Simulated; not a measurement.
# NdAu, r2SCAN: a self-consistent calculation at fixed positions

Program: an electronic-structure code (development build), plane waves with its own PAW datasets. The cell is a known structure type with other elements put in, at an estimated volume. It was generated, and needn't be a real material.

## Input

Lengths are in Å, energies in eV and positions fractional. Keys for the starting density, mixing and convergence are left out.

```yaml
crystal:
  lattice:
    - [3.670297, 0.0, 0.0]
    - [0.0, 3.670297, 0.0]
    - [0.0, 0.0, 3.670297]
  atoms:
    - { symbol: Nd, position: [0.5, 0.5, 0.5] }
    - { symbol: Au, position: [0.0, 0.0, 0.0] }
kpoints:
  mp_grid: { grid: [5, 5, 5], shift: [0.0, 0.0, 0.0] }
magnetization:
  spin_polarized: false
scf:
  occupations: { method: tetrahedron }
hamiltonian:
  pseudopotentials: { kind: paw }
  xc: r2scan
basis:
  ecutwfc: 500
```

## Result

- Free energy: -20507.3082 eV per cell, -10253.6541 eV per atom (its zero depends on the PAW datasets)
- Valence electrons: 33
- k-points at the start of the run: 63 (the crystal's symmetry wasn't imposed)
- Spin: not polarised

Electrons near each atom are the smooth valence density's integral over a sphere (radii in Å: Nd 1.40, Au 1.40). The spheres may overlap, only waves up to 11 Å⁻¹ are summed, and the values aren't ionic charges.

| Atom | Electrons |
|---|---|
| Nd 1 | 11.51 |
| Au 2 | 17.94 |

Long-wave Fourier components of the smooth valence density, as its integral over the cell times exp(-iG·r), in electrons:

| h k l | d, Å | Re | Im |
|---|---|---|---|
| 0 0 1 | 3.670 | 5.59 | 0.00 |
| 0 1 0 | 3.670 | 5.59 | 0.00 |
| 1 0 0 | 3.670 | 5.59 | 0.00 |
| 0 1 1 | 2.595 | 15.5 | 0.00 |
| 0 1 -1 | 2.595 | 15.5 | 0.00 |
| 1 0 1 | 2.595 | 15.5 | 0.00 |
| 1 0 -1 | 2.595 | 15.5 | 0.00 |
| 1 1 0 | 2.595 | 15.5 | 0.00 |
| 1 -1 0 | 2.595 | 15.5 | 0.00 |
| 1 1 1 | 2.119 | 3.87 | 0.00 |
| 1 1 -1 | 2.119 | 3.87 | 0.00 |
| 1 -1 1 | 2.119 | 3.87 | 0.00 |
| 1 -1 -1 | 2.119 | 3.87 | 0.00 |
| 0 0 2 | 1.835 | 8.47 | 0.00 |

This state isn't known to be the ground state.
